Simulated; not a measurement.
# CrRb3O8, r2SCAN: a self-consistent calculation at fixed positions

Program: an electronic-structure code (development build), plane waves with its own PAW datasets. The cell is a known structure type with other elements put in, at an estimated volume. It was generated, and needn't be a real material.

## Input

Lengths are in Å, energies in eV and positions fractional. Keys for the starting density, mixing and convergence are left out.

```yaml
crystal:
  lattice:
    - [-3.478162, 3.478162, 3.935197]
    - [3.478162, -3.478162, 3.935197]
    - [3.478162, 3.478162, -3.935197]
  atoms:
    - { symbol: Cr, position: [0.0, 0.0, 0.0] }
    - { symbol: Rb, position: [0.5, 0.5, 0.0] }
    - { symbol: Rb, position: [0.75, 0.25, 0.5] }
    - { symbol: Rb, position: [0.25, 0.75, 0.5] }
    - { symbol: O, position: [0.31733, 0.31733, 0.26966] }
    - { symbol: O, position: [0.68267, 0.95233, 0.0] }
    - { symbol: O, position: [0.04767, 0.04767, 0.73034] }
    - { symbol: O, position: [0.95233, 0.68267, 0.0] }
    - { symbol: O, position: [0.21971, 0.21971, 0.41322] }
    - { symbol: O, position: [0.78029, 0.19351, 0.0] }
    - { symbol: O, position: [0.80649, 0.80649, 0.58678] }
    - { symbol: O, position: [0.19351, 0.78029, 0.0] }
kpoints:
  mp_grid: { grid: [4, 4, 4], shift: [0.5, 0.5, 0.5] }
magnetization:
  spin_polarized: false
scf:
  occupations: { method: fermi_dirac }
  lower_state_search: "off"
hamiltonian:
  pseudopotentials: { kind: paw }
  xc: r2scan
total_charge: -1
basis:
  ecutwfc: 500
```

## Result

- Free energy: -17751.8363 eV per cell, -1479.3197 eV per atom (its zero depends on the PAW datasets)
- Energy extrapolated to zero smearing: -17751.8282 eV per cell
- Valence electrons: 90
- k-points at the start of the run: 11
- Spin: not polarised

Electrons near each atom are the smooth valence density's integral over a sphere (radii in Å: Cr 1.40, Rb 1.40, O 0.95). The spheres may overlap, only waves up to 11 Å⁻¹ are summed, and the values aren't ionic charges.

| Atom | Electrons |
|---|---|
| Cr 1 | 14.49 |
| Rb 2 | 7.50 |
| Rb 3 | 7.52 |
| Rb 4 | 7.52 |
| O 5 | 5.67 |
| O 6 | 5.67 |
| O 7 | 5.67 |
| O 8 | 5.67 |
| O 9 | 5.63 |
| O 10 | 5.63 |
| O 11 | 5.63 |
| O 12 | 5.63 |

Long-wave Fourier components of the smooth valence density, as its integral over the cell times exp(-iG·r), in electrons:

| h k l | d, Å | Re | Im |
|---|---|---|---|
| 1 0 -1 | 5.212 | 17.1 | 0.00 |
| 0 1 0 | 5.212 | 17.1 | 0.00 |
| 0 1 -1 | 5.212 | 17.1 | 0.00 |
| 1 0 0 | 5.212 | 17.1 | 0.00 |
| 1 -1 0 | 4.919 | 16.1 | 0.00 |
| 0 0 1 | 4.919 | 16.1 | 0.00 |
| 1 1 -1 | 3.935 | 11.7 | 0.00 |
| 1 -1 1 | 3.478 | 6.12 | 0.00 |
| 1 -1 -1 | 3.478 | 6.12 | 0.00 |
| 2 0 -1 | 3.073 | 18.3 | -9.98 |
| 0 2 -1 | 3.073 | 18.3 | -9.98 |
| 1 1 0 | 3.073 | 18.3 | 9.98 |
| 1 1 -2 | 3.073 | 18.3 | 9.98 |
| 1 0 -2 | 2.893 | 0.55 | 12.3 |

This state isn't known to be the ground state.
